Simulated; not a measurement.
# Pb2Bi2Cl2O4, a composed functional: a self-consistent calculation at fixed positions

Program: an electronic-structure code (development build), plane waves with its own PAW datasets. The cell is a slab in vacuum. It was generated, and needn't be a real material.

## Input

Lengths are in Å, energies in eV and positions fractional. Keys for the starting density, mixing and convergence are left out.

```yaml
crystal:
  lattice:
    - [6.64585, 0.0, 0.0]
    - [-2.297976, 5.188513, 0.0]
    - [0.0, 0.0, 15.822204]
  atoms:
    - { symbol: Pb, position: [0.759879, 0.378035, 0.137012] }
    - { symbol: Pb, position: [0.223843, 0.580578, 0.310702] }
    - { symbol: Bi, position: [0.192158, 0.093834, 0.124806] }
    - { symbol: Bi, position: [0.827002, 0.897075, 0.304235] }
    - { symbol: Cl, position: [0.494909, 0.774635, 0.12989] }
    - { symbol: Cl, position: [0.535146, 0.243222, 0.309419] }
    - { symbol: O, position: [0.032798, 0.724816, 0.220943] }
    - { symbol: O, position: [0.021141, 0.265835, 0.039897] }
    - { symbol: O, position: [0.025367, 0.25587, 0.217548] }
    - { symbol: O, position: [0.98265, 0.712043, 0.046074] }
kpoints:
  mp_grid: { grid: [3, 4, 1], shift: [0.0, 0.0, 0.0] }
magnetization:
  spin_polarized: false
scf:
  occupations: { method: fermi_dirac }
  lower_state_search: "off"
hamiltonian:
  pseudopotentials: { kind: paw }
  xc: { exchange: pbe, correlation: pbe }
basis:
  ecutwfc: 420
```

## Result

- Free energy: -53030.3163 eV per cell, -5303.0316 eV per atom (its zero depends on the PAW datasets)
- Energy extrapolated to zero smearing: -53030.2127 eV per cell
- Valence electrons: 96
- k-points at the start of the run: 7
- Spin: not polarised

Electrons near each atom are the smooth valence density's integral over a sphere (radii in Å: Pb 1.40, Bi 1.40, Cl 1.28, O 0.95). The spheres may overlap, only waves up to 11 Å⁻¹ are summed, and the values aren't ionic charges.

| Atom | Electrons |
|---|---|
| Pb 1 | 11.84 |
| Pb 2 | 11.86 |
| Bi 3 | 12.64 |
| Bi 4 | 12.58 |
| Cl 5 | 6.12 |
| Cl 6 | 6.15 |
| O 7 | 5.55 |
| O 8 | 5.37 |
| O 9 | 5.58 |
| O 10 | 5.35 |

Long-wave Fourier components of the smooth valence density, as the integral over the cell of the density times exp(-iG·r), in electrons:

| h k l | d, Å | Re | Im |
|---|---|---|---|
| 0 0 1 | 15.822 | 25.4 | -72.9 |
| 0 0 2 | 7.911 | -27.0 | -20.9 |
| 1 0 0 | 6.077 | 23.3 | -1.51 |
| 1 0 1 | 5.673 | 11.4 | -15.7 |
| 1 0 -1 | 5.673 | 12.6 | 13.5 |
| 0 0 3 | 5.274 | 4.78 | -3.17 |
| 0 1 0 | 5.189 | -0.29 | -1.96 |
| 1 -1 0 | 5.094 | 0.75 | -0.13 |
| 0 1 1 | 4.930 | 0.67 | -7.86 |
| 0 1 -1 | 4.930 | 0.46 | -7.79 |
| 1 -1 1 | 4.849 | 0.71 | -8.42 |
| 1 -1 -1 | 4.849 | -1.69 | -7.33 |
| 1 0 2 | 4.819 | -2.42 | -8.78 |
| 1 0 -2 | 4.819 | -0.77 | 6.83 |

This state isn't known to be the ground state.
